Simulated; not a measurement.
# Al2HgSe4, r2SCAN: a self-consistent calculation at fixed positions

Program: an electronic-structure code (development build), plane waves with its own PAW datasets. The cell is a known structure type with other elements put in, then strained and with its atoms displaced. It was generated, and needn't be a real material.

## Input

Lengths are in Å, energies in eV and positions fractional. Keys for the starting density, mixing and convergence are left out.

```yaml
crystal:
  lattice:
    - [0.11714, 5.641061, -0.062698]
    - [6.045244, 0.11714, 0.023308]
    - [3.059404, 2.937709, -5.375523]
  atoms:
    - { symbol: Al, position: [0.463047, 0.494949, 0.98001] }
    - { symbol: Hg, position: [0.99987, 0.978489, 0.012915] }
    - { symbol: Al, position: [0.731549, 0.269654, 0.471863] }
    - { symbol: Se, position: [0.379505, 0.397996, 0.739338] }
    - { symbol: Se, position: [0.588556, 0.176905, 0.231864] }
    - { symbol: Se, position: [0.848834, 0.856204, 0.729764] }
    - { symbol: Se, position: [0.109374, 0.609941, 0.257091] }
kpoints:
  mp_grid: { grid: [4, 4, 4], shift: [0.5, 0.0, 0.5] }
magnetization:
  spin_polarized: false
scf:
  occupations: { method: cold, width: 0.0212 }
  lower_state_search: "off"
hamiltonian:
  pseudopotentials: { kind: paw }
  xc: r2scan
basis:
  ecutwfc: 500
```

## Result

- Free energy: -36826.0316 eV per cell, -5260.8617 eV per atom (its zero depends on the PAW datasets)
- Energy extrapolated to zero smearing: -36826.0316 eV per cell
- Valence electrons: 90
- k-points at the start of the run: 32
- Spin: not polarised

Electrons near each atom are the smooth valence density's integral over a sphere (radii in Å: Al 1.40, Hg 1.40, Se 1.40). The spheres may overlap, only waves up to 11 Å⁻¹ are summed, and the values aren't ionic charges.

| Atom | Electrons |
|---|---|
| Al 1 | 2.48 |
| Hg 2 | 18.65 |
| Al 3 | 2.11 |
| Se 4 | 15.26 |
| Se 5 | 15.23 |
| Se 6 | 15.04 |
| Se 7 | 15.30 |

Long-wave Fourier components of the smooth valence density, as its integral over the cell times exp(-iG·r), in electrons:

| h k l | d, Å | Re | Im |
|---|---|---|---|
| 0 0 1 | 5.355 | 15.1 | -1.43 |
| 0 1 0 | 5.281 | 7.77 | -0.32 |
| 0 1 1 | 5.243 | 9.80 | 1.55 |
| 1 0 1 | 5.035 | 10.2 | -3.84 |
| 1 0 0 | 4.943 | 11.8 | 1.44 |
| 1 1 1 | 4.207 | 16.2 | -0.59 |
| 1 -1 0 | 4.041 | 16.8 | -6.81 |
| 1 1 2 | 3.325 | 22.9 | -44.6 |
| 1 1 0 | 3.291 | 12.2 | 47.3 |
| 1 -1 1 | 3.260 | 3.39 | 40.7 |
| 1 -1 -1 | 3.192 | 19.3 | -44.9 |
| 0 1 -1 | 3.085 | 17.6 | -0.57 |
| 0 1 2 | 3.062 | 16.7 | -2.35 |
| 1 0 2 | 3.047 | 17.5 | 0.46 |

This state isn't known to be the ground state.
